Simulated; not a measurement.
# Mn2Ti2O6, r2SCAN: a self-consistent calculation at fixed positions

Program: an electronic-structure code (development build), plane waves with its own PAW datasets. The cell is a known structure type with other elements put in, at an estimated volume. It was generated, and needn't be a real material.

## Input

Lengths are in Å, energies in eV and positions fractional. Keys for the starting density, mixing and convergence are left out.

```yaml
crystal:
  lattice:
    - [2.40873241, -1.67848156, -4.29822705]
    - [0.0, 2.93585383, -4.29822705]
    - [3.21540907, 1.67848156, 4.29822705]
  atoms:
    - { symbol: Mn, position: [0.353, 0.353, 0.059] }
    - { symbol: Mn, position: [0.647, 0.647, 0.941] }
    - { symbol: Ti, position: [0.142, 0.142, 0.426] }
    - { symbol: Ti, position: [0.858, 0.858, 0.574] }
    - { symbol: O, position: [0.555, 0.945, 0.75] }
    - { symbol: O, position: [0.25, 0.555, 0.75] }
    - { symbol: O, position: [0.945, 0.25, 0.75] }
    - { symbol: O, position: [0.445, 0.055, 0.25] }
    - { symbol: O, position: [0.75, 0.445, 0.25] }
    - { symbol: O, position: [0.055, 0.75, 0.25] }
kpoints:
  mp_grid: { grid: [4, 4, 4], shift: [0.0, 0.0, 0.5] }
magnetization:
  spin_polarized: false
scf:
  occupations: { method: gaussian, width: 0.0462 }
  lower_state_search: "off"
hamiltonian:
  pseudopotentials: { kind: paw }
  xc: r2scan
basis:
  ecutwfc: 500
```

## Result

- Free energy: -16234.0338 eV per cell, -1623.4034 eV per atom (its zero depends on the PAW datasets)
- Energy extrapolated to zero smearing: -16234.0210 eV per cell
- Valence electrons: 90
- k-points at the start of the run: 12
- Spin: not polarised

Electrons near each atom are the smooth valence density's integral over a sphere (radii in Å: Mn 1.40, Ti 1.40, O 0.95). The spheres may overlap, only waves up to 11 Å⁻¹ are summed, and the values aren't ionic charges.

| Atom | Electrons |
|---|---|
| Mn 1 | 14.61 |
| Mn 2 | 14.61 |
| Ti 3 | 11.17 |
| Ti 4 | 11.17 |
| O 5 | 5.70 |
| O 6 | 5.70 |
| O 7 | 5.70 |
| O 8 | 5.70 |
| O 9 | 5.70 |
| O 10 | 5.70 |

Long-wave Fourier components of the smooth valence density, as its integral over the cell times exp(-iG·r), in electrons:

| h k l | d, Å | Re | Im |
|---|---|---|---|
| 0 0 1 | 4.754 | 6.81 | 0.00 |
| 1 0 0 | 4.298 | -3.55 | 0.00 |
| 0 1 0 | 4.298 | -3.55 | 0.00 |
| 1 1 -1 | 4.298 | -3.55 | 0.00 |
| 1 0 -1 | 3.810 | -13.1 | 0.00 |
| 0 1 -1 | 3.810 | -13.1 | 0.00 |
| 1 1 0 | 3.810 | -13.1 | 0.00 |
| 1 0 1 | 2.796 | -26.3 | 0.00 |
| 0 1 1 | 2.796 | -26.3 | 0.00 |
| 1 1 -2 | 2.796 | -26.3 | 0.00 |
| 1 -1 0 | 2.603 | 19.8 | 0.00 |
| 2 1 -1 | 2.603 | 19.8 | 0.00 |
| 1 2 -1 | 2.603 | 19.8 | 0.00 |
| 1 1 1 | 2.410 | -1.29 | 0.00 |

This state isn't known to be the ground state.
